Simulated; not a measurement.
# Nb2P2, r2SCAN: a self-consistent calculation at fixed positions

Program: an electronic-structure code (development build), plane waves with its own PAW datasets. The cell is strained, with displaced atoms. It was generated, and needn't be a real material.

## Input

Lengths are in Å, energies in eV and positions fractional. Keys for the starting density, mixing and convergence are left out.

```yaml
crystal:
  lattice:
    - [-0.017005, 3.296605, 0.008119]
    - [3.364097, -0.017005, 0.018125]
    - [1.642529, 1.625907, -5.695843]
  atoms:
    - { symbol: Nb, position: [0.014034, 0.908038, 0.98486] }
    - { symbol: Nb, position: [0.819604, 0.336601, 0.498855] }
    - { symbol: P, position: [0.44247, 0.427525, 0.995297] }
    - { symbol: P, position: [0.294495, 0.804419, 0.520004] }
kpoints:
  mp_grid: { grid: [6, 6, 3], shift: [0.5, 0.0, 0.0] }
magnetization:
  spin_polarized: false
scf:
  occupations: { method: fermi_dirac }
  lower_state_search: "off"
hamiltonian:
  pseudopotentials: { kind: paw }
  xc: r2scan
basis:
  ecutwfc: 500
```

## Result

- Free energy: -10645.7466 eV per cell, -2661.4366 eV per atom (its zero depends on the PAW datasets)
- Energy extrapolated to zero smearing: -10645.7035 eV per cell
- Valence electrons: 36
- k-points at the start of the run: 54
- Spin: not polarised

Electrons near each atom are the smooth valence density's integral over a sphere (radii in Å: Nb 1.40, P 1.39). The spheres may overlap, only waves up to 11 Å⁻¹ are summed, and the values aren't ionic charges.

| Atom | Electrons |
|---|---|
| Nb 1 | 11.83 |
| Nb 2 | 11.73 |
| P 3 | 5.35 |
| P 4 | 5.25 |

Long-wave Fourier components of the smooth valence density, as its integral over the cell times exp(-iG·r), in electrons:

| h k l | d, Å | Re | Im |
|---|---|---|---|
| 0 0 1 | 5.709 | -0.02 | 1.51 |
| 0 1 0 | 3.236 | 1.15 | -1.17 |
| 0 1 1 | 3.217 | 6.75 | 8.08 |
| 1 0 0 | 3.171 | 7.82 | 3.16 |
| 1 0 1 | 3.163 | 3.12 | -5.47 |
| 0 0 2 | 2.854 | 16.0 | 1.00 |
| 0 1 -1 | 2.534 | 6.40 | 5.58 |
| 0 1 2 | 2.507 | 0.74 | -0.48 |
| 1 0 -1 | 2.498 | 2.09 | -5.19 |
| 1 0 2 | 2.486 | 5.99 | 3.93 |
| 1 -1 0 | 2.367 | -1.05 | -3.68 |
| 1 1 1 | 2.342 | 1.27 | 7.83 |
| 1 -1 1 | 2.189 | 9.08 | -1.88 |
| 1 -1 -1 | 2.183 | 8.60 | -2.48 |

This state isn't known to be the ground state.
